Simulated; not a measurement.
# ReBr6K2Cl, r2SCAN +U: a self-consistent calculation at fixed positions

Program: an electronic-structure code (development build), plane waves with its own PAW datasets. The cell is a crystal's, with a point defect. It was generated, and needn't be a real material.

## Input

Lengths are in Å, energies in eV and positions fractional. Keys for the starting density, mixing and convergence are left out.

```yaml
crystal:
  lattice:
    - [0.07314, 5.438089, 5.496013]
    - [5.557221, 0.022585, 5.546568]
    - [5.506744, 5.438168, 0.073061]
  atoms:
    - { symbol: Re, position: [0.992117, 0.001988, 0.990543] }
    - { symbol: Br, position: [0.753255, 0.229686, 0.259323] }
    - { symbol: Br, position: [0.251778, 0.75506, 0.232756] }
    - { symbol: Br, position: [0.234207, 0.759255, 0.764239] }
    - { symbol: Br, position: [0.747117, 0.249152, 0.760938] }
    - { symbol: Br, position: [0.246569, 0.244041, 0.735242] }
    - { symbol: Br, position: [0.765702, 0.752848, 0.250873] }
    - { symbol: K, position: [0.249382, 0.243624, 0.260373] }
    - { symbol: K, position: [0.777147, 0.743549, 0.735572] }
    - { symbol: Cl, position: [0.681939, 0.476394, 0.375495] }
kpoints:
  mp_grid: { grid: [3, 3, 3], shift: [0.0, 0.5, 0.5] }
magnetization:
  spin_polarized: false
scf:
  occupations: { method: fermi_dirac, width: 0.0329 }
  lower_state_search: "off"
hamiltonian:
  pseudopotentials: { kind: paw }
  xc: r2scan
  hubbard:
    projectors: all-electron-ortho-atomic
    sites: [{ species: Re, l: d, u_eff: 3.2 }]
total_charge: -1
basis:
  ecutwfc: 500
```

## Result

- Free energy: -31804.6834 eV per cell, -3180.4683 eV per atom (its zero depends on the PAW datasets)
- Energy extrapolated to zero smearing: -31804.6741 eV per cell
- Valence electrons: 83
- k-points at the start of the run: 14
- Spin: not polarised

Electrons near each atom are the smooth valence density's integral over a sphere (radii in Å: Re 1.40, Br 1.40, K 1.40, Cl 1.28). The spheres may overlap, only waves up to 11 Å⁻¹ are summed, and the values aren't ionic charges.

| Atom | Electrons |
|---|---|
| Re 1 | 13.31 |
| Br 2 | 6.26 |
| Br 3 | 6.12 |
| Br 4 | 6.15 |
| Br 5 | 6.17 |
| Br 6 | 6.11 |
| Br 7 | 6.34 |
| K 8 | 7.77 |
| K 9 | 7.77 |
| Cl 10 | 6.49 |

Eigenvalues of the Hubbard occupation matrices (for one spin):

- Re 1 5d: 0.17 0.34 0.40 0.98 0.98

Long-wave Fourier components of the smooth valence density, as its integral over the cell times exp(-iG·r), in electrons:

| h k l | d, Å | Re | Im |
|---|---|---|---|
| 1 1 1 | 6.379 | 9.65 | 2.43 |
| 0 1 0 | 6.344 | 8.56 | -1.00 |
| 0 0 1 | 6.268 | 8.01 | -3.40 |
| 1 0 0 | 6.267 | 12.8 | 5.75 |
| 0 1 1 | 5.494 | 12.4 | 5.39 |
| 1 1 0 | 5.484 | 12.2 | -2.60 |
| 1 0 1 | 5.427 | 13.9 | -0.21 |
| 1 2 1 | 3.926 | 18.8 | 0.15 |
| 1 1 2 | 3.869 | 17.5 | 4.67 |
| 2 1 1 | 3.865 | 14.6 | -3.90 |
| 1 -1 0 | 3.853 | 14.8 | -5.75 |
| 0 1 -1 | 3.849 | 17.4 | -1.63 |
| 1 0 -1 | 3.838 | 12.1 | -5.86 |
| 1 2 2 | 3.334 | 6.39 | -1.29 |

This state isn't known to be the ground state.
